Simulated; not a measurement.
# Fe2InSi2, PBE: a self-consistent calculation at fixed positions

Program: an electronic-structure code (development build), plane waves with its own PAW datasets. The cell is a known structure type with other elements put in, then strained and with its atoms displaced. It was generated, and needn't be a real material.

## Input

Lengths are in Å, energies in eV and positions fractional. Keys for the starting density, mixing and convergence are left out.

```yaml
crystal:
  lattice:
    - [3.288077, -0.004797, -0.099631]
    - [1.653068, -6.421588, -0.114284]
    - [0.097401, -0.033483, -3.411909]
  atoms:
    - { symbol: Fe, position: [0.19375, 0.70369, 0.97557] }
    - { symbol: Fe, position: [0.809027, 0.315879, 0.00337] }
    - { symbol: In, position: [0.515027, 0.99539, 0.473394] }
    - { symbol: Si, position: [0.759262, 0.559254, 0.529974] }
    - { symbol: Si, position: [0.333947, 0.42168, 0.486801] }
kpoints:
  mp_grid: { grid: [6, 3, 5], shift: [0.5, 0.5, 0.5] }
magnetization:
  spin_polarized: false
scf:
  occupations: { method: fermi_dirac }
  lower_state_search: "off"
hamiltonian:
  pseudopotentials: { kind: paw }
  xc: pbe
basis:
  ecutwfc: 420
```

## Result

- Free energy: -15825.1118 eV per cell, -3165.0224 eV per atom (its zero depends on the PAW datasets)
- Energy extrapolated to zero smearing: -15825.0146 eV per cell
- Valence electrons: 53
- k-points at the start of the run: 45
- Spin: not polarised

Electrons near each atom are the smooth valence density's integral over a sphere (radii in Å: Fe 1.40, In 1.40, Si 1.40). The spheres may overlap, only waves up to 11 Å⁻¹ are summed, and the values aren't ionic charges.

| Atom | Electrons |
|---|---|
| Fe 1 | 15.77 |
| Fe 2 | 16.07 |
| In 3 | 11.44 |
| Si 4 | 4.84 |
| Si 5 | 4.84 |

Long-wave Fourier components of the smooth valence density, as its integral over the cell times exp(-iG·r), in electrons:

| h k l | d, Å | Re | Im |
|---|---|---|---|
| 0 1 0 | 6.418 | -4.46 | 0.61 |
| 0 0 1 | 3.407 | 13.2 | 0.41 |
| 0 2 0 | 3.209 | -8.14 | 2.96 |
| 1 1 0 | 3.183 | 9.54 | -0.61 |
| 1 0 0 | 3.180 | -0.14 | 0.88 |
| 0 1 1 | 3.034 | -15.4 | -1.54 |
| 0 1 -1 | 2.985 | -11.2 | 2.06 |
| 1 2 0 | 2.608 | -24.1 | 2.51 |
| 1 -1 0 | 2.603 | -26.8 | -0.65 |
| 1 1 1 | 2.401 | 20.0 | 0.48 |
| 1 0 1 | 2.387 | 14.5 | 0.93 |
| 0 2 1 | 2.359 | -19.9 | -0.57 |
| 0 2 -1 | 2.313 | -21.7 | 3.44 |
| 1 0 -1 | 2.267 | 10.6 | -1.88 |

This state isn't known to be the ground state.
